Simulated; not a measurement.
# PbTe4SnRb2, r2SCAN: a self-consistent calculation at fixed positions

Program: an electronic-structure code (development build), plane waves with its own PAW datasets. The cell is a known structure type with other elements put in, then strained and with its atoms displaced. It was generated, and needn't be a real material.

## Input

Lengths are in Å, energies in eV and positions fractional. Keys for the starting density, mixing and convergence are left out.

```yaml
crystal:
  lattice:
    - [-4.261419, 4.332002, 3.577112]
    - [4.299661, -4.339348, 3.63146]
    - [4.269858, 4.347787, -3.58587]
  atoms:
    - { symbol: Pb, position: [0.992894, 0.996923, 0.988314] }
    - { symbol: Te, position: [0.420994, 0.438189, 0.340158] }
    - { symbol: Te, position: [0.563883, 0.909324, 0.997227] }
    - { symbol: Te, position: [0.072284, 0.073535, 0.643683] }
    - { symbol: Te, position: [0.910717, 0.562735, 0.000868] }
    - { symbol: Sn, position: [0.481466, 0.486444, 0.985376] }
    - { symbol: Rb, position: [0.996397, 0.481577, 0.487915] }
    - { symbol: Rb, position: [0.496568, 0.003196, 0.492025] }
kpoints:
  mp_grid: { grid: [3, 3, 3], shift: [0.0, 0.5, 0.0] }
magnetization:
  spin_polarized: false
scf:
  occupations: { method: fermi_dirac }
  lower_state_search: "off"
hamiltonian:
  pseudopotentials: { kind: paw }
  xc: r2scan
basis:
  ecutwfc: 500
```

## Result

- Free energy: -52499.3405 eV per cell, -6562.4176 eV per atom (its zero depends on the PAW datasets)
- Energy extrapolated to zero smearing: -52499.3159 eV per cell
- Valence electrons: 110
- k-points at the start of the run: 14
- Spin: not polarised

Electrons near each atom are the smooth valence density's integral over a sphere (radii in Å: Pb 1.40, Te 1.40, Sn 1.40, Rb 1.40). The spheres may overlap, only waves up to 11 Å⁻¹ are summed, and the values aren't ionic charges.

| Atom | Electrons |
|---|---|
| Pb 1 | 12.16 |
| Te 2 | 14.21 |
| Te 3 | 14.21 |
| Te 4 | 14.23 |
| Te 5 | 14.19 |
| Sn 6 | 12.30 |
| Rb 7 | 7.49 |
| Rb 8 | 7.48 |

Long-wave Fourier components of the smooth valence density, as its integral over the cell times exp(-iG·r), in electrons:

| h k l | d, Å | Re | Im |
|---|---|---|---|
| 0 0 1 | 6.104 | 20.9 | 0.38 |
| 1 -1 0 | 6.092 | 21.1 | 2.75 |
| 0 1 -1 | 5.551 | -2.43 | -1.13 |
| 0 1 0 | 5.545 | -1.67 | -0.35 |
| 1 0 0 | 5.540 | -0.90 | -0.72 |
| 1 0 -1 | 5.487 | -1.52 | -0.11 |
| 1 -1 1 | 4.340 | 4.95 | 1.27 |
| 1 -1 -1 | 4.285 | 3.32 | -2.04 |
| 1 1 -1 | 3.604 | -15.0 | -1.06 |
| 1 -2 1 | 3.418 | -0.32 | 33.5 |
| 1 0 1 | 3.417 | -2.67 | 29.2 |
| 0 1 -2 | 3.409 | 1.62 | 29.3 |
| 0 1 1 | 3.405 | -1.70 | 30.4 |
| 1 -2 0 | 3.403 | 0.67 | 27.5 |

This state isn't known to be the ground state.
